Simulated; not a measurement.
# Br4Be2, a composed functional: a self-consistent calculation at fixed positions

Program: an electronic-structure code (development build), plane waves with its own PAW datasets. The cell is a crystal's, with a point defect. It was generated, and needn't be a real material.

## Input

Lengths are in Å, energies in eV and positions fractional. Keys for the starting density, mixing and convergence are left out.

```yaml
crystal:
  lattice:
    - [0.030537, 0.047147, 5.611826]
    - [5.679767, 0.044037, 0.03068]
    - [2.865754, 5.295242, -2.746323]
  atoms:
    - { symbol: Br, position: [0.147621, 0.106401, 0.246116] }
    - { symbol: Br, position: [0.893652, 0.90504, 0.769741] }
    - { symbol: Be, position: [0.382302, 0.329717, 0.777844] }
    - { symbol: Br, position: [0.587504, 0.686662, 0.219342] }
    - { symbol: Br, position: [0.237909, 0.982068, 0.002886] }
    - { symbol: Be, position: [0.719846, 0.016729, 0.980066] }
kpoints:
  mp_grid: { grid: [4, 4, 4], shift: [0.0, 0.0, 0.5] }
magnetization:
  spin_polarized: false
scf:
  occupations: { method: fermi_dirac, width: 0.1032 }
  lower_state_search: "off"
hamiltonian:
  pseudopotentials: { kind: paw }
  xc: { exchange: r2scan, correlation: pbesol }
total_charge: 1
basis:
  ecutwfc: 500
```

## Result

- Free energy: -11376.7012 eV per cell, -1896.1169 eV per atom (its zero depends on the PAW datasets)
- Energy extrapolated to zero smearing: -11376.6395 eV per cell
- Valence electrons: 31
- k-points at the start of the run: 32
- Spin: not polarised

Electrons near each atom are the smooth valence density's integral over a sphere (radii in Å: Br 1.40, Be 1.31). The spheres may overlap, only waves up to 11 Å⁻¹ are summed, and the values aren't ionic charges.

| Atom | Electrons |
|---|---|
| Br 1 | 6.20 |
| Br 2 | 6.33 |
| Be 3 | 1.35 |
| Br 4 | 6.40 |
| Br 5 | 6.97 |
| Be 6 | 1.77 |

Long-wave Fourier components of the smooth valence density, as its integral over the cell times exp(-iG·r), in electrons:

| h k l | d, Å | Re | Im |
|---|---|---|---|
| 0 0 1 | 5.296 | 8.29 | -3.96 |
| 0 1 1 | 5.037 | 5.62 | 3.02 |
| 1 0 0 | 4.993 | 1.87 | -2.55 |
| 0 1 0 | 4.973 | 11.7 | 3.54 |
| 1 0 -1 | 4.925 | 3.94 | -7.02 |
| 1 1 0 | 4.013 | 1.10 | -6.67 |
| 1 -1 -1 | 3.970 | -0.52 | -0.17 |
| 1 1 1 | 3.234 | -9.53 | -1.11 |
| 1 -1 0 | 3.178 | 8.59 | -1.92 |
| 1 -1 -2 | 3.175 | -9.56 | -3.03 |
| 1 1 -1 | 3.164 | 10.1 | -3.89 |
| 0 1 2 | 3.019 | 0.53 | -0.60 |
| 1 0 1 | 3.011 | -2.82 | 0.35 |
| 0 1 -1 | 2.978 | 3.28 | -0.46 |

This state isn't known to be the ground state.
